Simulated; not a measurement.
# Tl4Fe2O8, r2SCAN: a self-consistent calculation at fixed positions

Program: an electronic-structure code (development build), plane waves with its own PAW datasets. The cell is a known structure type with other elements put in, at an estimated volume. It was generated, and needn't be a real material.

## Input

Lengths are in Å, energies in eV and positions fractional. Keys for the starting density, mixing and convergence are left out.

```yaml
crystal:
  lattice:
    - [6.27865379, 0.0, 0.0]
    - [-3.13932639, 5.4374779, 0.0]
    - [0.0, 0.0, 8.11936333]
  atoms:
    - { symbol: Tl, position: [0.0, 0.0, 0.0] }
    - { symbol: Tl, position: [0.0, 0.0, 0.5] }
    - { symbol: Tl, position: [0.66667, 0.33333, 0.17374] }
    - { symbol: Tl, position: [0.33333, 0.66667, 0.82626] }
    - { symbol: Fe, position: [0.66667, 0.33333, 0.6878] }
    - { symbol: Fe, position: [0.33333, 0.66667, 0.3122] }
    - { symbol: O, position: [0.66667, 0.33333, 0.478] }
    - { symbol: O, position: [0.33333, 0.66667, 0.522] }
    - { symbol: O, position: [0.1852, 0.8148, 0.235] }
    - { symbol: O, position: [0.1852, 0.3704, 0.235] }
    - { symbol: O, position: [0.6296, 0.8148, 0.235] }
    - { symbol: O, position: [0.8148, 0.1852, 0.765] }
    - { symbol: O, position: [0.3704, 0.1852, 0.765] }
    - { symbol: O, position: [0.8148, 0.6296, 0.765] }
kpoints:
  mp_grid: { grid: [4, 4, 3], shift: [0.0, 0.0, 0.0] }
magnetization:
  spin_polarized: false
scf:
  occupations: { method: fermi_dirac }
  lower_state_search: "off"
hamiltonian:
  pseudopotentials: { kind: paw }
  xc: r2scan
basis:
  ecutwfc: 500
```

## Result

- Free energy: -59344.9869 eV per cell, -4238.9276 eV per atom (its zero depends on the PAW datasets)
- Energy extrapolated to zero smearing: -59344.7682 eV per cell
- Valence electrons: 132
- k-points at the start of the run: 9
- Spin: not polarised

Electrons near each atom are the smooth valence density's integral over a sphere (radii in Å: Tl 1.40, Fe 1.40, O 0.95). The spheres may overlap, only waves up to 11 Å⁻¹ are summed, and the values aren't ionic charges.

| Atom | Electrons |
|---|---|
| Tl 1 | 11.10 |
| Tl 2 | 11.04 |
| Tl 3 | 11.08 |
| Tl 4 | 11.08 |
| Fe 5 | 17.79 |
| Fe 6 | 17.79 |
| O 7 | 5.57 |
| O 8 | 5.57 |
| O 9 | 5.55 |
| O 10 | 5.55 |
| O 11 | 5.55 |
| O 12 | 5.55 |
| O 13 | 5.55 |
| O 14 | 5.55 |

Long-wave Fourier components of the smooth valence density, as its integral over the cell times exp(-iG·r), in electrons:

| h k l | d, Å | Re | Im |
|---|---|---|---|
| 0 0 1 | 8.119 | -8.97 | 0.00 |
| 1 0 0 | 5.438 | -8.00 | 0.00 |
| 1 -1 0 | 5.438 | -8.00 | 0.00 |
| 0 1 0 | 5.438 | -8.00 | 0.00 |
| 0 1 1 | 4.518 | 23.3 | 0.00 |
| 0 1 -1 | 4.518 | -11.2 | 0.00 |
| 1 0 1 | 4.518 | -11.2 | 0.00 |
| 1 0 -1 | 4.518 | 23.3 | 0.00 |
| 1 -1 1 | 4.518 | 23.3 | 0.00 |
| 1 -1 -1 | 4.518 | -11.2 | 0.00 |
| 0 0 2 | 4.060 | -31.0 | 0.00 |
| 0 1 2 | 3.253 | 1.34 | 0.00 |
| 0 1 -2 | 3.253 | 42.7 | 0.00 |
| 1 0 2 | 3.253 | 42.7 | 0.00 |

This state isn't known to be the ground state.
